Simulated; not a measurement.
# LuH, PBE0: a self-consistent calculation at fixed positions

Program: an electronic-structure code (development build), plane waves with its own PAW datasets. The cell is a known structure type with other elements put in, at an estimated volume. It was generated, and needn't be a real material.

## Input

Lengths are in Å, energies in eV and positions fractional. Keys for the starting density, mixing and convergence are left out.

```yaml
crystal:
  lattice:
    - [0.0, 2.328584, 2.328584]
    - [2.328584, 0.0, 2.328584]
    - [2.328584, 2.328584, 0.0]
  atoms:
    - { symbol: Lu, position: [0.5, 0.5, 0.5] }
    - { symbol: H, position: [0.0, 0.0, 0.0] }
kpoints:
  mp_grid: { grid: [4, 4, 4], shift: [0, 0, 0] }
magnetization:
  spin_polarized: false
scf:
  occupations: { method: gaussian, width: 0.0336 }
hamiltonian:
  pseudopotentials: { kind: paw }
  xc: pbe0
basis:
  ecutwfc: 420
```

## Result

The hybrid ran on the mesh above. Its free energy and density were then corrected to a 7×7×7 mesh, by adding the change that a PBE run showed between the two meshes.

- Free energy: -14746.2067 eV per cell, -7373.1033 eV per atom (its zero depends on the PAW datasets)
- Valence electrons: 26
- k-points at the start of the run: 8
- Spin: not polarised

Electrons near each atom are the smooth valence density's integral over a sphere (radii in Å: Lu 1.40, H 0.66). The spheres may overlap, only waves up to 11 Å⁻¹ are summed, and the values aren't ionic charges.

| Atom | Electrons |
|---|---|
| Lu 1 | 23.06 |
| H 2 | 0.67 |

Long-wave Fourier components of the smooth valence density, as its integral over the cell times exp(-iG·r), in electrons:

| h k l | d, Å | Re | Im |
|---|---|---|---|
| 0 0 1 | 2.689 | -15.4 | 0.00 |
| 0 1 0 | 2.689 | -15.4 | 0.00 |
| 1 0 0 | 2.689 | -15.4 | 0.00 |
| 1 1 1 | 2.689 | -15.4 | 0.00 |
| 0 1 1 | 2.329 | 14.9 | 0.00 |
| 1 0 1 | 2.329 | 14.9 | 0.00 |
| 1 1 0 | 2.329 | 14.9 | 0.00 |
| 0 1 -1 | 1.647 | 10.2 | 0.00 |
| 1 0 -1 | 1.647 | 10.2 | 0.00 |
| 1 1 2 | 1.647 | 10.2 | 0.00 |
| 1 2 1 | 1.647 | 10.2 | 0.00 |
| 1 -1 0 | 1.647 | 10.2 | 0.00 |
| 2 1 1 | 1.647 | 10.2 | 0.00 |
| 0 1 2 | 1.404 | -7.37 | 0.00 |

This state isn't known to be the ground state.
